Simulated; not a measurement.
# La2Si4Al2, a composed functional: a self-consistent calculation at fixed positions

Program: an electronic-structure code (development build), plane waves with its own PAW datasets. The cell is strained, with displaced atoms. It was generated, and needn't be a real material.

## Input

Lengths are in Å, energies in eV and positions fractional. Keys for the starting density, mixing and convergence are left out.

```yaml
crystal:
  lattice:
    - [2.126108, 3.681689, 0.018912]
    - [-2.133984, 3.686237, 0.013955]
    - [0.01351, 0.051723, 11.43219]
  atoms:
    - { symbol: La, position: [0.066796, 0.927031, 0.212194] }
    - { symbol: La, position: [0.993524, 0.997483, 0.808159] }
    - { symbol: Si, position: [0.335904, 0.334976, 0.995389] }
    - { symbol: Si, position: [0.675158, 0.657237, 0.982645] }
    - { symbol: Si, position: [0.352807, 0.35952, 0.369303] }
    - { symbol: Si, position: [0.65025, 0.667199, 0.623768] }
    - { symbol: Al, position: [0.339565, 0.327924, 0.590699] }
    - { symbol: Al, position: [0.74744, 0.605581, 0.417954] }
kpoints:
  mp_grid: { grid: [5, 5, 2], shift: [0.5, 0.5, 0.0] }
magnetization:
  spin_polarized: false
scf:
  occupations: { method: fermi_dirac }
  lower_state_search: "off"
hamiltonian:
  pseudopotentials: { kind: paw }
  xc: { exchange: r2scan, correlation: pbe }
basis:
  ecutwfc: 500
```

## Result

- Free energy: -16168.8645 eV per cell, -2021.1081 eV per atom (its zero depends on the PAW datasets)
- Energy extrapolated to zero smearing: -16168.8115 eV per cell
- Valence electrons: 44
- k-points at the start of the run: 26
- Spin: not polarised

Electrons near each atom are the smooth valence density's integral over a sphere (radii in Å: La 1.40, Si 1.40, Al 1.40). The spheres may overlap, only waves up to 11 Å⁻¹ are summed, and the values aren't ionic charges.

| Atom | Electrons |
|---|---|
| La 1 | 8.21 |
| La 2 | 8.20 |
| Si 3 | 3.36 |
| Si 4 | 3.38 |
| Si 5 | 3.65 |
| Si 6 | 3.59 |
| Al 7 | 2.19 |
| Al 8 | 2.30 |

Long-wave Fourier components of the smooth valence density, as the integral over the cell of the density times exp(-iG·r), in electrons:

| h k l | d, Å | Re | Im |
|---|---|---|---|
| 0 0 1 | 11.432 | 3.58 | 0.13 |
| 0 0 2 | 5.716 | -5.78 | 2.40 |
| 0 0 3 | 3.811 | -2.21 | 2.61 |
| 0 1 0 | 3.691 | 4.95 | 2.39 |
| 1 0 0 | 3.684 | 5.86 | -1.77 |
| 1 1 0 | 3.684 | 6.71 | 0.73 |
| 1 1 1 | 3.515 | 4.61 | -0.35 |
| 0 1 1 | 3.515 | 4.13 | 1.02 |
| 1 0 1 | 3.514 | -0.39 | -0.61 |
| 0 1 -1 | 3.510 | 2.69 | -0.03 |
| 1 0 -1 | 3.500 | 6.54 | -0.47 |
| 1 1 -1 | 3.497 | 1.39 | 0.59 |
| 1 1 2 | 3.109 | -9.73 | 0.46 |
| 1 0 2 | 3.106 | -7.72 | 2.76 |

This state isn't known to be the ground state.
